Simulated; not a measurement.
# La2BiInN, PBE: a self-consistent calculation at fixed positions

Program: an electronic-structure code (development build), plane waves with its own PAW datasets. The cell is a crystal's, with a point defect. It was generated, and needn't be a real material.

## Input

Lengths are in Å, energies in eV and positions fractional. Keys for the starting density, mixing and convergence are left out.

```yaml
crystal:
  lattice:
    - [5.117469, -0.021644, -0.131037]
    - [-0.021644, 5.154364, 0.056338]
    - [-0.131037, 0.056338, 5.16495]
  atoms:
    - { symbol: La, position: [0.545, 0.523774, 0.998427] }
    - { symbol: La, position: [0.9922, 0.513815, 0.497412] }
    - { symbol: Bi, position: [0.527673, 0.991491, 0.467886] }
    - { symbol: In, position: [0.01969, 0.973033, 0.000538] }
    - { symbol: "N", position: [0.550481, 0.468419, 0.436509] }
kpoints:
  mp_grid: { grid: [4, 4, 4], shift: [0.5, 0.5, 0.5] }
magnetization:
  spin_polarized: false
scf:
  occupations: { method: fermi_dirac }
  lower_state_search: "off"
hamiltonian:
  pseudopotentials: { kind: paw }
  xc: pbe
basis:
  ecutwfc: 420
```

## Result

- Free energy: -30881.2411 eV per cell, -6176.2482 eV per atom (its zero depends on the PAW datasets)
- Energy extrapolated to zero smearing: -30881.1757 eV per cell
- Valence electrons: 55
- k-points at the start of the run: 32
- Spin: not polarised

Electrons near each atom are the smooth valence density's integral over a sphere (radii in Å: La 1.40, Bi 1.40, In 1.40, N 1.02). The spheres may overlap, only waves up to 11 Å⁻¹ are summed, and the values aren't ionic charges.

| Atom | Electrons |
|---|---|
| La 1 | 8.32 |
| La 2 | 8.31 |
| Bi 3 | 12.82 |
| In 4 | 11.43 |
| N 5 | 4.81 |

Long-wave Fourier components of the smooth valence density, as its integral over the cell times exp(-iG·r), in electrons:

| h k l | d, Å | Re | Im |
|---|---|---|---|
| 0 0 1 | 5.159 | -5.00 | -4.21 |
| 0 1 0 | 5.153 | 2.95 | 3.33 |
| 1 0 0 | 5.112 | -4.97 | 4.58 |
| 1 0 -1 | 3.727 | 10.2 | -5.89 |
| 0 1 1 | 3.686 | 2.81 | 1.70 |
| 1 -1 0 | 3.643 | 2.64 | -3.80 |
| 1 1 0 | 3.616 | 2.77 | -1.00 |
| 0 1 -1 | 3.607 | 3.16 | 2.32 |
| 1 0 1 | 3.542 | 11.7 | 0.52 |
| 1 -1 -1 | 3.051 | 20.6 | -2.78 |
| 1 1 -1 | 2.990 | 19.5 | -2.26 |
| 1 1 1 | 2.932 | 19.1 | -1.63 |
| 1 -1 1 | 2.906 | 18.7 | -1.83 |
| 0 0 2 | 2.579 | 20.5 | 4.80 |

This state isn't known to be the ground state.
